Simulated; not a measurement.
# La2P3Ga2Li, a composed functional: a self-consistent calculation at fixed positions

Program: an electronic-structure code (development build), plane waves with its own PAW datasets. The cell is a crystal's, with a point defect. It was generated, and needn't be a real material.

## Input

Lengths are in Å, energies in eV and positions fractional. Keys for the starting density, mixing and convergence are left out.

```yaml
crystal:
  lattice:
    - [4.240295, -0.011863, -0.028105]
    - [2.150285, -10.725209, -0.127526]
    - [0.029625, -0.04708, -4.627263]
  atoms:
    - { symbol: La, position: [0.20017, 0.677493, 0.986308] }
    - { symbol: La, position: [0.844836, 0.300282, 0.031541] }
    - { symbol: P, position: [0.041067, 0.890654, 0.478485] }
    - { symbol: P, position: [0.936829, 0.101408, 0.477745] }
    - { symbol: P, position: [0.485011, 0.879764, 0.015169] }
    - { symbol: Ga, position: [0.334874, 0.419935, 0.5338] }
    - { symbol: Ga, position: [0.750169, 0.555096, 0.515735] }
    - { symbol: Li, position: [0.966516, 0.005595, 0.97014] }
kpoints:
  mp_grid: { grid: [4, 2, 4], shift: [0.0, 0.0, 0.0] }
magnetization:
  spin_polarized: false
scf:
  occupations: { method: fermi_dirac }
  lower_state_search: "off"
hamiltonian:
  pseudopotentials: { kind: paw }
  xc: { exchange: { rpbe: 0.44, slater: 0.56 }, correlation: pbe }
basis:
  ecutwfc: 420
```

## Result

- Free energy: -22087.4925 eV per cell, -2760.9366 eV per atom (its zero depends on the PAW datasets)
- Energy extrapolated to zero smearing: -22087.4066 eV per cell
- Valence electrons: 66
- k-points at the start of the run: 20
- Spin: not polarised

Electrons near each atom are the smooth valence density's integral over a sphere (radii in Å: La 1.40, P 1.39, Ga 1.40, Li 1.40). The spheres may overlap, only waves up to 11 Å⁻¹ are summed, and the values aren't ionic charges.

| Atom | Electrons |
|---|---|
| La 1 | 8.16 |
| La 2 | 8.11 |
| P 3 | 4.20 |
| P 4 | 4.35 |
| P 5 | 4.18 |
| Ga 6 | 11.96 |
| Ga 7 | 11.93 |
| Li 8 | 3.05 |

Long-wave Fourier components of the smooth valence density, as its integral over the cell times exp(-iG·r), in electrons:

| h k l | d, Å | Re | Im |
|---|---|---|---|
| 0 1 0 | 10.717 | -16.8 | 0.96 |
| 0 2 0 | 5.359 | 8.57 | 4.33 |
| 0 0 1 | 4.626 | -9.04 | 1.87 |
| 0 1 1 | 4.280 | 13.3 | 0.04 |
| 0 1 -1 | 4.216 | 14.8 | 6.50 |
| 1 1 0 | 4.164 | 10.5 | -1.33 |
| 1 0 0 | 4.155 | 4.56 | 1.28 |
| 1 2 0 | 3.655 | 5.79 | -3.16 |
| 1 -1 0 | 3.638 | 4.40 | 0.09 |
| 0 3 0 | 3.572 | 2.02 | 1.72 |
| 0 2 1 | 3.538 | -18.7 | 1.98 |
| 0 2 -1 | 3.466 | -18.4 | -3.27 |
| 1 1 1 | 3.121 | 3.52 | -2.71 |
| 1 0 1 | 3.105 | 6.53 | -3.39 |

This state isn't known to be the ground state.
